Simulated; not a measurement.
# Ga2CeNi2, PBE: a self-consistent calculation at fixed positions

Program: an electronic-structure code (development build), plane waves with its own PAW datasets. The cell is a crystal's, with a point defect. It was generated, and needn't be a real material.

## Input

Lengths are in Å, energies in eV and positions fractional. Keys for the starting density, mixing and convergence are left out.

```yaml
crystal:
  lattice:
    - [-0.015321, 3.994109, 0.010805]
    - [4.02526, -0.015321, 0.003716]
    - [2.000685, 1.976934, -4.622834]
  atoms:
    - { symbol: Ga, position: [0.360654, 0.385775, 0.23952] }
    - { symbol: Ga, position: [0.635081, 0.635707, 0.734134] }
    - { symbol: Ce, position: [0.001039, 0.996065, 0.981304] }
    - { symbol: Ni, position: [0.787875, 0.263123, 0.476941] }
    - { symbol: Ni, position: [0.251292, 0.772254, 0.498903] }
kpoints:
  mp_grid: { grid: [5, 5, 4], shift: [0.5, 0.0, 0.5] }
magnetization:
  spin_polarized: false
scf:
  occupations: { method: fermi_dirac }
hamiltonian:
  pseudopotentials: { kind: paw }
  xc: pbe
basis:
  ecutwfc: 420
```

## Result

- Free energy: -25822.7969 eV per cell, -5164.5594 eV per atom (its zero depends on the PAW datasets)
- Energy extrapolated to zero smearing: -25822.6804 eV per cell
- Valence electrons: 74
- k-points at the start of the run: 50
- Spin: not polarised

Electrons near each atom are the smooth valence density's integral over a sphere (radii in Å: Ga 1.40, Ce 1.40, Ni 1.38). The spheres may overlap, only waves up to 11 Å⁻¹ are summed, and the values aren't ionic charges.

| Atom | Electrons |
|---|---|
| Ga 1 | 12.76 |
| Ga 2 | 12.70 |
| Ce 3 | 9.47 |
| Ni 4 | 18.03 |
| Ni 5 | 17.98 |

Long-wave Fourier components of the smooth valence density, as the integral over the cell of the density times exp(-iG·r), in electrons:

| h k l | d, Å | Re | Im |
|---|---|---|---|
| 0 0 1 | 4.630 | -24.2 | -1.51 |
| 0 1 0 | 3.694 | -7.22 | 1.03 |
| 0 1 1 | 3.689 | -10.8 | 0.78 |
| 1 0 0 | 3.675 | -3.55 | -0.64 |
| 1 0 1 | 3.660 | -10.3 | -0.70 |
| 1 -1 0 | 2.846 | -4.65 | 1.62 |
| 1 1 1 | 2.824 | -4.59 | 5.24 |
| 0 1 -1 | 2.452 | 15.3 | -2.17 |
| 1 0 -1 | 2.449 | 10.9 | -0.32 |
| 0 1 2 | 2.447 | 18.5 | 2.07 |
| 1 0 2 | 2.436 | 12.9 | 2.58 |
| 1 -1 -1 | 2.427 | 24.8 | -2.49 |
| 1 -1 1 | 2.422 | 27.8 | 1.93 |
| 1 1 0 | 2.417 | 24.9 | -5.48 |

This state isn't known to be the ground state. Spin polarisation was switched off, and a magnetic state may lie much lower.
